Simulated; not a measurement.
# La4Te3Pd4Se4, r2SCAN: a self-consistent calculation at fixed positions

Program: an electronic-structure code (development build), plane waves with its own PAW datasets. The cell is a crystal's, with a point defect. It was generated, and needn't be a real material.

## Input

Lengths are in Å, energies in eV and positions fractional. Keys for the starting density, mixing and convergence are left out.

```yaml
crystal:
  lattice:
    - [6.552718, 0.145773, 0.110039]
    - [0.174357, 7.941365, -0.022612]
    - [-0.536375, -0.036382, 7.569261]
  atoms:
    - { symbol: La, position: [0.33732, 0.053849, 0.200609] }
    - { symbol: La, position: [0.642371, 0.529828, 0.282097] }
    - { symbol: La, position: [0.654136, 0.985803, 0.780409] }
    - { symbol: La, position: [0.322262, 0.443378, 0.713798] }
    - { symbol: Te, position: [0.126841, 0.401138, 0.278022] }
    - { symbol: Te, position: [0.911811, 0.899523, 0.225674] }
    - { symbol: Te, position: [0.13824, 0.114612, 0.790524] }
    - { symbol: Pd, position: [0.055896, 0.657237, 0.036605] }
    - { symbol: Pd, position: [0.921488, 0.166356, 0.455036] }
    - { symbol: Pd, position: [0.91418, 0.34817, 0.959393] }
    - { symbol: Pd, position: [0.044341, 0.855889, 0.542106] }
    - { symbol: Se, position: [0.591298, 0.260202, 0.995035] }
    - { symbol: Se, position: [0.370719, 0.771439, 0.482504] }
    - { symbol: Se, position: [0.407454, 0.730384, 0.99917] }
    - { symbol: Se, position: [0.601859, 0.222441, 0.509522] }
kpoints:
  mp_grid: { grid: [3, 3, 3], shift: [0.5, 0.0, 0.5] }
magnetization:
  spin_polarized: false
scf:
  occupations: { method: fermi_dirac, width: 0.0257 }
  lower_state_search: "off"
hamiltonian:
  pseudopotentials: { kind: paw }
  xc: r2scan
basis:
  ecutwfc: 500
```

## Result

- Free energy: -95916.3474 eV per cell, -6394.4232 eV per atom (its zero depends on the PAW datasets)
- Energy extrapolated to zero smearing: -95916.3391 eV per cell
- Valence electrons: 228
- k-points at the start of the run: 14
- Spin: not polarised

Electrons near each atom are the smooth valence density's integral over a sphere (radii in Å: La 1.40, Te 1.40, Pd 1.40, Se 1.40). The spheres may overlap, only waves up to 11 Å⁻¹ are summed, and the values aren't ionic charges.

| Atom | Electrons |
|---|---|
| La 1 | 8.21 |
| La 2 | 8.14 |
| La 3 | 8.20 |
| La 4 | 8.15 |
| Te 5 | 14.24 |
| Te 6 | 14.27 |
| Te 7 | 14.26 |
| Pd 8 | 17.37 |
| Pd 9 | 17.59 |
| Pd 10 | 17.44 |
| Pd 11 | 17.49 |
| Se 12 | 15.44 |
| Se 13 | 15.26 |
| Se 14 | 15.20 |
| Se 15 | 15.51 |

Long-wave Fourier components of the smooth valence density, as its integral over the cell times exp(-iG·r), in electrons:

| h k l | d, Å | Re | Im |
|---|---|---|---|
| 0 1 0 | 7.935 | 12.8 | -14.3 |
| 0 0 1 | 7.577 | 4.37 | -14.5 |
| 1 0 0 | 6.539 | 25.6 | -10.7 |
| 0 1 -1 | 5.499 | -39.8 | -9.35 |
| 0 1 1 | 5.462 | -16.6 | 12.1 |
| 1 1 0 | 5.158 | 38.7 | 5.84 |
| 1 0 -1 | 5.088 | -6.64 | 11.7 |
| 1 -1 0 | 4.942 | -24.7 | 6.48 |
| 1 0 1 | 4.824 | 4.20 | -9.59 |
| 1 1 -1 | 4.360 | -30.5 | -9.88 |
| 1 -1 -1 | 4.210 | -18.5 | -6.02 |
| 1 1 1 | 4.174 | -19.9 | 0.72 |
| 1 -1 1 | 4.072 | -19.8 | -5.16 |
| 0 2 0 | 3.968 | -40.9 | 8.84 |

This state isn't known to be the ground state.
